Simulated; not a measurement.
# FeAs, PBE +U: a self-consistent calculation at fixed positions

Program: an electronic-structure code (development build), plane waves with its own PAW datasets. The cell is a known structure type with other elements put in, at an estimated volume. It was generated, and needn't be a real material.

## Input

Lengths are in Å, energies in eV and positions fractional. Keys for the starting density, mixing and convergence are left out.

```yaml
crystal:
  lattice:
    - [0.0, 2.58794948, 2.58794948]
    - [2.58794948, 0.0, 2.58794948]
    - [2.58794948, 2.58794948, 0.0]
  atoms:
    - { symbol: Fe, position: [0.0, 0.0, 0.0], spin: 5.0 }
    - { symbol: As, position: [0.5, 0.5, 0.5] }
kpoints:
  mp_grid: { grid: [6, 6, 6], shift: [0.0, 0.0, 0.0] }
magnetization:
  spin_polarized: true
scf:
  occupations: { method: gaussian, width: 0.0267 }
hamiltonian:
  pseudopotentials: { kind: paw }
  xc: pbe
  hubbard:
    projectors: all-electron-ortho-atomic
    sites: [{ species: Fe, l: d, u_eff: 5.46 }]
basis:
  ecutwfc: 420
```

## Result

- Free energy: -9333.8128 eV per cell, -4666.9064 eV per atom (its zero depends on the PAW datasets)
- Energy extrapolated to zero smearing: -9333.8124 eV per cell
- Valence electrons: 31
- k-points at the start of the run: 112 (the crystal's symmetry wasn't imposed)
- Spin: collinear
- Total spin moment of the cell: about 3.1 μB

Electrons near each atom are the smooth valence density's integral over a sphere (radii in Å: Fe 1.40, As 1.40). The spheres may overlap, only waves up to 11 Å⁻¹ are summed, and the values aren't ionic charges. The spin moments are the program's own, from other spheres that don't overlap.

| Atom | Electrons | Spin moment, μB |
|---|---|---|
| Fe 1 | 15.30 | 3.31 |
| As 2 | 14.18 | -0.24 |

Eigenvalues of the Hubbard occupation matrices (spin up; spin down):

- Fe 1 3d: 0.95 0.96 0.99 1.00 1.00; 0.04 0.04 0.16 0.30 0.98

Long-wave Fourier components of the smooth valence density, as its integral over the cell times exp(-iG·r), in electrons:

| h k l | d, Å | Re | Im |
|---|---|---|---|
| 0 0 1 | 2.988 | 1.26 | 0.00 |
| 0 1 0 | 2.988 | 1.26 | 0.00 |
| 1 0 0 | 2.988 | 1.26 | 0.00 |
| 1 1 1 | 2.988 | 1.26 | 0.00 |
| 0 1 1 | 2.588 | 19.3 | 0.00 |
| 1 0 1 | 2.588 | 19.5 | 0.00 |
| 1 1 0 | 2.588 | 19.3 | 0.00 |
| 0 1 -1 | 1.830 | 14.2 | 0.00 |
| 1 0 -1 | 1.830 | 14.1 | 0.00 |
| 1 1 2 | 1.830 | 14.2 | 0.00 |
| 1 2 1 | 1.830 | 14.1 | 0.00 |
| 1 -1 0 | 1.830 | 14.2 | 0.00 |
| 2 1 1 | 1.830 | 14.2 | 0.00 |
| 0 1 2 | 1.561 | 0.93 | 0.00 |

This state isn't known to be the ground state.
